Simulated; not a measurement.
# S4Se3, r2SCAN: a self-consistent calculation at fixed positions

Program: an electronic-structure code (development build), plane waves with its own PAW datasets. The cell is a known structure type with other elements put in, then strained and with its atoms displaced. It was generated, and needn't be a real material.

## Input

Lengths are in Å, energies in eV and positions fractional. Keys for the starting density, mixing and convergence are left out.

```yaml
crystal:
  lattice:
    - [1.916211, 3.447526, 6.3e-05]
    - [-1.917021, 3.447994, 0.013715]
    - [-0.042704, -2.273467, 12.427675]
  atoms:
    - { symbol: S, position: [0.119952, 0.124621, 0.432166] }
    - { symbol: S, position: [0.783853, 0.90542, 0.574232] }
    - { symbol: S, position: [0.312671, 0.31348, 0.871121] }
    - { symbol: S, position: [0.615947, 0.80862, 0.135385] }
    - { symbol: Se, position: [0.992565, 0.038338, 0.022629] }
    - { symbol: Se, position: [0.409294, 0.398076, 0.268885] }
    - { symbol: Se, position: [0.51836, 0.591978, 0.74119] }
kpoints:
  mp_grid: { grid: [5, 5, 2], shift: [0.0, 0.0, 0.5] }
magnetization:
  spin_polarized: false
scf:
  occupations: { method: cold, width: 0.03 }
  lower_state_search: "off"
hamiltonian:
  pseudopotentials: { kind: paw }
  xc: r2scan
basis:
  ecutwfc: 500
```

## Result

- Free energy: -20052.7046 eV per cell, -2864.6721 eV per atom (its zero depends on the PAW datasets)
- Energy extrapolated to zero smearing: -20052.7046 eV per cell
- Valence electrons: 72
- k-points at the start of the run: 25
- Spin: not polarised

Electrons near each atom are the smooth valence density's integral over a sphere (radii in Å: S 1.32, Se 1.40). The spheres may overlap, only waves up to 11 Å⁻¹ are summed, and the values aren't ionic charges.

| Atom | Electrons |
|---|---|
| S 1 | 4.81 |
| S 2 | 4.82 |
| S 3 | 4.96 |
| S 4 | 5.09 |
| Se 5 | 14.75 |
| Se 6 | 14.64 |
| Se 7 | 14.57 |

Long-wave Fourier components of the smooth valence density, as its integral over the cell times exp(-iG·r), in electrons:

| h k l | d, Å | Re | Im |
|---|---|---|---|
| 0 0 1 | 12.432 | 10.1 | -2.06 |
| 0 0 2 | 6.216 | -9.15 | -2.40 |
| 0 0 3 | 4.144 | 10.4 | -5.34 |
| 1 1 -1 | 3.432 | -4.77 | -5.43 |
| 1 1 0 | 3.393 | 18.5 | 1.77 |
| 0 1 0 | 3.340 | -3.33 | -3.74 |
| 1 0 0 | 3.335 | -9.99 | -4.20 |
| 1 0 -1 | 3.300 | 14.5 | 3.01 |
| 0 1 -1 | 3.293 | 19.4 | 1.46 |
| 1 1 -2 | 3.229 | 0.98 | -3.64 |
| 0 1 1 | 3.161 | -2.31 | -5.05 |
| 1 0 1 | 3.148 | 2.47 | -3.11 |
| 1 1 1 | 3.134 | 20.2 | 0.78 |
| 0 0 4 | 3.108 | 23.5 | -8.04 |

This state isn't known to be the ground state.
